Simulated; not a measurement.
# Cu4Fe4Se8, PBE: a self-consistent calculation at fixed positions

Program: an electronic-structure code (development build), plane waves with its own PAW datasets. The cell is disordered. It was generated, and needn't be a real material.

## Input

Lengths are in Å, energies in eV and positions fractional. Keys for the starting density, mixing and convergence are left out.

```yaml
crystal:
  lattice:
    - [8.375497, -0.302728, -1.081092]
    - [-0.377312, 7.406867, -0.560736]
    - [0.969029, -0.506824, 5.431192]
  atoms:
    - { symbol: Cu, position: [0.532962, 0.682811, 0.652608] }
    - { symbol: Cu, position: [0.2947, 0.642128, 0.036048] }
    - { symbol: Cu, position: [0.116304, 0.023515, 0.452304] }
    - { symbol: Cu, position: [0.068447, 0.041494, 0.960927] }
    - { symbol: Fe, position: [0.70581, 0.433036, 0.190155] }
    - { symbol: Fe, position: [0.494915, 0.10182, 0.038191] }
    - { symbol: Fe, position: [0.767186, 0.987639, 0.73229] }
    - { symbol: Fe, position: [0.962216, 0.704829, 0.132794] }
    - { symbol: Se, position: [0.648277, 0.339493, 0.662351] }
    - { symbol: Se, position: [0.194086, 0.685785, 0.556394] }
    - { symbol: Se, position: [0.474783, 0.017219, 0.514338] }
    - { symbol: Se, position: [0.799249, 0.09685, 0.273253] }
    - { symbol: Se, position: [0.614985, 0.780504, 0.146424] }
    - { symbol: Se, position: [0.366254, 0.399711, 0.344589] }
    - { symbol: Se, position: [0.297288, 0.281416, 0.778588] }
    - { symbol: Se, position: [0.0035, 0.405394, 0.744896] }
kpoints:
  mp_grid: { grid: [2, 3, 4], shift: [0.0, 0.0, 0.0] }
magnetization:
  spin_polarized: false
scf:
  occupations: { method: gaussian, width: 0.1097 }
  lower_state_search: "off"
hamiltonian:
  pseudopotentials: { kind: paw }
  xc: pbe
basis:
  ecutwfc: 420
```

## Result

- Free energy: -88159.3362 eV per cell, -5509.9585 eV per atom (its zero depends on the PAW datasets)
- Energy extrapolated to zero smearing: -88159.2256 eV per cell
- Valence electrons: 268
- k-points at the start of the run: 14
- Spin: not polarised

Electrons near each atom are the smooth valence density's integral over a sphere (radii in Å: Cu 1.40, Fe 1.40, Se 1.40). The spheres may overlap, only waves up to 11 Å⁻¹ are summed, and the values aren't ionic charges.

| Atom | Electrons |
|---|---|
| Cu 1 | 18.10 |
| Cu 2 | 18.05 |
| Cu 3 | 18.07 |
| Cu 4 | 18.08 |
| Fe 5 | 15.00 |
| Fe 6 | 15.10 |
| Fe 7 | 14.99 |
| Fe 8 | 14.92 |
| Se 9 | 14.78 |
| Se 10 | 14.69 |
| Se 11 | 14.84 |
| Se 12 | 14.77 |
| Se 13 | 14.81 |
| Se 14 | 14.79 |
| Se 15 | 14.83 |
| Se 16 | 14.69 |

Long-wave Fourier components of the smooth valence density, as its integral over the cell times exp(-iG·r), in electrons:

| h k l | d, Å | Re | Im |
|---|---|---|---|
| 1 0 0 | 8.419 | -20.4 | -6.82 |
| 0 1 0 | 7.307 | 14.4 | -2.30 |
| 1 -1 0 | 5.716 | 7.19 | 11.6 |
| 0 0 1 | 5.452 | 0.62 | 5.59 |
| 1 1 0 | 5.340 | 22.5 | 11.9 |
| 0 1 -1 | 4.778 | -17.7 | 11.1 |
| 1 0 1 | 4.659 | 24.5 | 6.70 |
| 1 0 -1 | 4.497 | -0.40 | 5.81 |
| 1 -1 1 | 4.303 | -16.1 | -2.14 |
| 2 0 0 | 4.210 | 5.12 | -26.4 |
| 0 1 1 | 4.051 | 10.4 | 4.82 |
| 1 1 -1 | 4.022 | -19.6 | 19.7 |
| 2 -1 0 | 3.761 | 7.59 | -26.9 |
| 1 -1 -1 | 3.663 | 21.5 | 2.20 |

This state isn't known to be the ground state.
